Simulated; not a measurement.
# GeCsI3, a composed functional: a self-consistent calculation at fixed positions

Program: an electronic-structure code (development build), plane waves with its own PAW datasets. The cell is a known structure type with other elements put in, then strained and with its atoms displaced. It was generated, and needn't be a real material.

## Input

Lengths are in Å, energies in eV and positions fractional. Keys for the starting density, mixing and convergence are left out.

```yaml
crystal:
  lattice:
    - [6.12043, 0.116046, 0.044599]
    - [0.116046, 6.292583, -0.050247]
    - [0.044599, -0.050247, 6.154341]
  atoms:
    - { symbol: Ge, position: [0.057154, 0.979082, 0.012289] }
    - { symbol: Cs, position: [0.496334, 0.529847, 0.482506] }
    - { symbol: I, position: [0.505372, 0.017372, 0.003245] }
    - { symbol: I, position: [0.000689, 0.587798, 0.025996] }
    - { symbol: I, position: [0.100503, 0.977964, 0.482945] }
kpoints:
  mp_grid: { grid: [3, 3, 3], shift: [0.0, 0.5, 0.5] }
magnetization:
  spin_polarized: false
scf:
  occupations: { method: fermi_dirac, width: 0.0349 }
  lower_state_search: "off"
hamiltonian:
  pseudopotentials: { kind: paw }
  xc: { exchange: { b88: 0.3, rpbe: 0.7 }, correlation: lda }
basis:
  ecutwfc: 420
```

## Result

- Free energy: -32850.0288 eV per cell, -6570.0058 eV per atom (its zero depends on the PAW datasets)
- Energy extrapolated to zero smearing: -32850.0288 eV per cell
- Valence electrons: 74
- k-points at the start of the run: 14
- Spin: not polarised

Electrons near each atom are the smooth valence density's integral over a sphere (radii in Å: Ge 1.40, Cs 1.40, I 1.40). The spheres may overlap, only waves up to 11 Å⁻¹ are summed, and the values aren't ionic charges.

| Atom | Electrons |
|---|---|
| Ge 1 | 12.65 |
| Cs 2 | 6.70 |
| I 3 | 15.14 |
| I 4 | 15.22 |
| I 5 | 15.16 |

Long-wave Fourier components of the smooth valence density, as its integral over the cell times exp(-iG·r), in electrons:

| h k l | d, Å | Re | Im |
|---|---|---|---|
| 0 1 0 | 6.289 | 22.8 | 11.1 |
| 0 0 1 | 6.153 | 20.5 | -5.97 |
| 1 0 0 | 6.117 | 17.0 | -12.8 |
| 1 1 0 | 4.469 | 3.54 | -0.81 |
| 0 1 -1 | 4.435 | 3.77 | 4.20 |
| 1 0 1 | 4.371 | 3.75 | 1.02 |
| 0 1 1 | 4.362 | 6.76 | 3.88 |
| 1 0 -1 | 4.306 | 6.02 | 7.42 |
| 1 -1 0 | 4.305 | 0.17 | -21.0 |
| 1 1 -1 | 3.618 | -25.7 | 12.1 |
| 1 1 1 | 3.615 | -25.3 | 11.1 |
| 1 -1 1 | 3.564 | -26.5 | -4.69 |
| 1 -1 -1 | 3.491 | -21.7 | -4.26 |
| 0 2 0 | 3.144 | 37.7 | -7.64 |

This state isn't known to be the ground state.
